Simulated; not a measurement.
# Rb2Ga14, r2SCAN: a self-consistent calculation at fixed positions

Program: an electronic-structure code (development build), plane waves with its own PAW datasets. The cell is strained, with displaced atoms. It was generated, and needn't be a real material.

## Input

Lengths are in Å, energies in eV and positions fractional. Keys for the starting density, mixing and convergence are left out.

```yaml
crystal:
  lattice:
    - [6.588309, 0.042498, -0.075978]
    - [-3.25735, 5.912294, 0.085053]
    - [-3.391469, 2.034976, 9.801072]
  atoms:
    - { symbol: Rb, position: [0.197502, 0.816558, 0.598723] }
    - { symbol: Rb, position: [0.817238, 0.210348, 0.414073] }
    - { symbol: Ga, position: [0.17977, 0.830965, 0.946901] }
    - { symbol: Ga, position: [0.182493, 0.418959, 0.938051] }
    - { symbol: Ga, position: [0.540259, 0.795857, 0.935253] }
    - { symbol: Ga, position: [0.820277, 0.175834, 0.042926] }
    - { symbol: Ga, position: [0.429738, 0.169808, 0.060987] }
    - { symbol: Ga, position: [0.815961, 0.588349, 0.04793] }
    - { symbol: Ga, position: [0.456984, 0.568923, 0.356368] }
    - { symbol: Ga, position: [0.521691, 0.441285, 0.620304] }
    - { symbol: Ga, position: [0.226604, 0.779923, 0.237025] }
    - { symbol: Ga, position: [0.221651, 0.185253, 0.230586] }
    - { symbol: Ga, position: [0.786711, 0.771091, 0.23767] }
    - { symbol: Ga, position: [0.785576, 0.209993, 0.775287] }
    - { symbol: Ga, position: [0.188409, 0.21001, 0.763928] }
    - { symbol: Ga, position: [0.79678, 0.806431, 0.766872] }
kpoints:
  mp_grid: { grid: [3, 3, 2], shift: [0.0, 0.5, 0.5] }
magnetization:
  spin_polarized: false
scf:
  occupations: { method: fermi_dirac }
  lower_state_search: "off"
hamiltonian:
  pseudopotentials: { kind: paw }
  xc: r2scan
basis:
  ecutwfc: 500
```

## Result

- Free energy: -59621.2609 eV per cell, -3726.3288 eV per atom (its zero depends on the PAW datasets)
- Energy extrapolated to zero smearing: -59621.2150 eV per cell
- Valence electrons: 200
- k-points at the start of the run: 9
- Spin: not polarised

Electrons near each atom are the smooth valence density's integral over a sphere (radii in Å: Rb 1.40, Ga 1.40). The spheres may overlap, only waves up to 11 Å⁻¹ are summed, and the values aren't ionic charges.

| Atom | Electrons |
|---|---|
| Rb 1 | 7.47 |
| Rb 2 | 7.45 |
| Ga 3 | 12.19 |
| Ga 4 | 12.14 |
| Ga 5 | 12.11 |
| Ga 6 | 12.08 |
| Ga 7 | 12.11 |
| Ga 8 | 12.03 |
| Ga 9 | 12.07 |
| Ga 10 | 11.86 |
| Ga 11 | 12.02 |
| Ga 12 | 11.89 |
| Ga 13 | 11.90 |
| Ga 14 | 12.00 |
| Ga 15 | 12.02 |
| Ga 16 | 11.93 |

Long-wave Fourier components of the smooth valence density, as the integral over the cell of the density times exp(-iG·r), in electrons:

| h k l | d, Å | Re | Im |
|---|---|---|---|
| 0 0 1 | 9.745 | 47.6 | 1.29 |
| 0 1 0 | 5.796 | 0.95 | 2.11 |
| 1 0 0 | 5.667 | -3.33 | -3.66 |
| 1 -1 -1 | 5.650 | -2.50 | -1.07 |
| 0 1 1 | 5.528 | 25.3 | 2.35 |
| 1 0 -1 | 5.406 | 20.1 | -4.82 |
| 1 -1 0 | 5.283 | 20.6 | 1.26 |
| 0 0 2 | 4.872 | -11.2 | 3.87 |
| 1 -1 -2 | 4.570 | 4.45 | 0.88 |
| 0 1 -1 | 4.570 | -0.63 | -1.23 |
| 1 0 1 | 4.512 | 1.66 | 4.39 |
| 0 1 2 | 4.198 | -25.1 | -4.83 |
| 1 0 -2 | 4.140 | -17.5 | -0.12 |
| 1 -1 1 | 4.036 | -24.2 | -0.05 |

This state isn't known to be the ground state.
